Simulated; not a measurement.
# BTe2, r2SCAN: a self-consistent calculation at fixed positions

Program: an electronic-structure code (development build), plane waves with its own PAW datasets. The cell is a known structure type with other elements put in, then strained and with its atoms displaced. It was generated, and needn't be a real material.

## Input

Lengths are in Å, energies in eV and positions fractional. Keys for the starting density, mixing and convergence are left out.

```yaml
crystal:
  lattice:
    - [4.04307, 0.061582, 0.047858]
    - [-1.968204, 3.54375, -0.241254]
    - [0.075029, -0.393421, 6.483528]
  atoms:
    - { symbol: B, position: [0.004198, 0.962456, 0.007837] }
    - { symbol: Te, position: [0.328178, 0.702112, 0.272143] }
    - { symbol: Te, position: [0.648031, 0.327688, 0.761405] }
kpoints:
  mp_grid: { grid: [5, 5, 3], shift: [0.5, 0.5, 0.5] }
magnetization:
  spin_polarized: false
scf:
  occupations: { method: fermi_dirac, width: 0.0149 }
  lower_state_search: "off"
hamiltonian:
  pseudopotentials: { kind: paw }
  xc: r2scan
basis:
  ecutwfc: 500
```

## Result

- Free energy: -14142.2522 eV per cell, -4714.0841 eV per atom (its zero depends on the PAW datasets)
- Energy extrapolated to zero smearing: -14142.2511 eV per cell
- Valence electrons: 35
- k-points at the start of the run: 38
- Spin: not polarised

Electrons near each atom are the smooth valence density's integral over a sphere (radii in Å: B 1.15, Te 1.40). The spheres may overlap, only waves up to 11 Å⁻¹ are summed, and the values aren't ionic charges.

| Atom | Electrons |
|---|---|
| B 1 | 2.00 |
| Te 2 | 13.83 |
| Te 3 | 13.84 |

Long-wave Fourier components of the smooth valence density, as its integral over the cell times exp(-iG·r), in electrons:

| h k l | d, Å | Re | Im |
|---|---|---|---|
| 0 0 1 | 6.446 | 1.51 | -0.03 |
| 1 0 0 | 3.562 | -9.83 | -0.90 |
| 0 1 0 | 3.553 | -6.65 | 1.13 |
| 1 -1 0 | 3.465 | -10.3 | -2.39 |
| 0 1 -1 | 3.285 | -16.9 | 0.18 |
| 0 0 2 | 3.223 | -18.0 | 3.99 |
| 1 0 -1 | 3.169 | 17.8 | 3.03 |
| 1 -1 1 | 3.162 | 17.5 | 0.62 |
| 1 0 1 | 3.069 | -14.5 | 0.38 |
| 0 1 1 | 2.963 | 18.1 | -3.19 |
| 1 -1 -1 | 2.953 | -13.1 | -4.24 |
| 0 1 -2 | 2.546 | 7.78 | 1.10 |
| 1 -1 2 | 2.462 | 8.54 | -0.61 |
| 1 0 -2 | 2.436 | 7.64 | 2.06 |

This state isn't known to be the ground state.
